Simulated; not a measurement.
# PaNa3F8, a composed functional: a self-consistent calculation at fixed positions

Program: an electronic-structure code (development build), plane waves with its own PAW datasets. The cell matches entry 1527191 of the Crystallography Open Database, at 0.979 times its volume per atom.

## Input

Lengths are in Å, energies in eV and positions fractional. Keys for the starting density, mixing and convergence are left out.

```yaml
crystal:
  lattice:
    - [0.0, 5.454539, 0.0]
    - [5.454539, 0.0, 0.0]
    - [2.72727, 2.72727, -5.446595]
  atoms:
    - { symbol: Pa, position: [0.0, 0.0, 0.0] }
    - { symbol: Na, position: [0.75, 0.25, 0.5] }
    - { symbol: Na, position: [0.25, 0.75, 0.5] }
    - { symbol: F, position: [0.3489, 0.3489, 0.7748] }
    - { symbol: F, position: [0.3489, 0.8763, 0.7748] }
    - { symbol: F, position: [0.8763, 0.8763, 0.7748] }
    - { symbol: F, position: [0.8763, 0.3489, 0.7748] }
    - { symbol: F, position: [0.6511, 0.1237, 0.2252] }
    - { symbol: F, position: [0.6511, 0.6511, 0.2252] }
    - { symbol: F, position: [0.1237, 0.6511, 0.2252] }
    - { symbol: F, position: [0.1237, 0.1237, 0.2252] }
    - { symbol: Na, position: [0.5, 0.5, 0.0] }
kpoints:
  mp_grid: { grid: [4, 4, 4], shift: [0.0, 0.0, 0.5] }
magnetization:
  spin_polarized: false
scf:
  occupations: { method: cold, width: 0.0268 }
  lower_state_search: "off"
hamiltonian:
  pseudopotentials: { kind: paw }
  xc:
    exchange: { pbe: { weight: 1.0, kappa: 0.519, mu: 0.1397 } }
    correlation: pbesol
basis:
  ecutwfc: 420
```

## Result

- Free energy: -24351.1931 eV per cell, -2029.2661 eV per atom (its zero depends on the PAW datasets)
- Energy extrapolated to zero smearing: -24351.1931 eV per cell
- Valence electrons: 96
- k-points at the start of the run: 11
- Spin: not polarised

Electrons near each atom are the smooth valence density's integral over a sphere (radii in Å: Pa 1.40, Na 1.40, F 0.96). The spheres may overlap, only waves up to 11 Å⁻¹ are summed, and the values aren't ionic charges.

| Atom | Electrons |
|---|---|
| Pa 1 | 9.86 |
| Na 2 | 8.29 |
| Na 3 | 8.29 |
| F 4 | 6.72 |
| F 5 | 6.72 |
| F 6 | 6.72 |
| F 7 | 6.72 |
| F 8 | 6.72 |
| F 9 | 6.72 |
| F 10 | 6.72 |
| F 11 | 6.72 |
| Na 12 | 8.38 |

Long-wave Fourier components of the smooth valence density, as its integral over the cell times exp(-iG·r), in electrons:

| h k l | d, Å | Re | Im |
|---|---|---|---|
| 0 0 1 | 5.447 | 9.22 | 0.00 |
| 0 1 0 | 4.877 | 3.88 | 0.00 |
| 0 1 1 | 4.877 | 3.88 | 0.00 |
| 1 0 0 | 4.877 | 3.88 | 0.00 |
| 1 0 1 | 4.877 | 3.88 | 0.00 |
| 1 1 1 | 3.857 | -0.34 | 0.00 |
| 1 -1 0 | 3.857 | -0.34 | 0.00 |
| 1 1 2 | 3.148 | 25.5 | 0.00 |
| 1 -1 1 | 3.148 | 25.5 | 0.00 |
| 1 -1 -1 | 3.148 | 25.5 | 0.00 |
| 1 1 0 | 3.148 | 25.5 | 0.00 |
| 0 1 2 | 3.023 | -4.00 | 0.00 |
| 0 1 -1 | 3.023 | -4.00 | 0.00 |
| 1 0 2 | 3.023 | -4.00 | 0.00 |

This state isn't known to be the ground state.
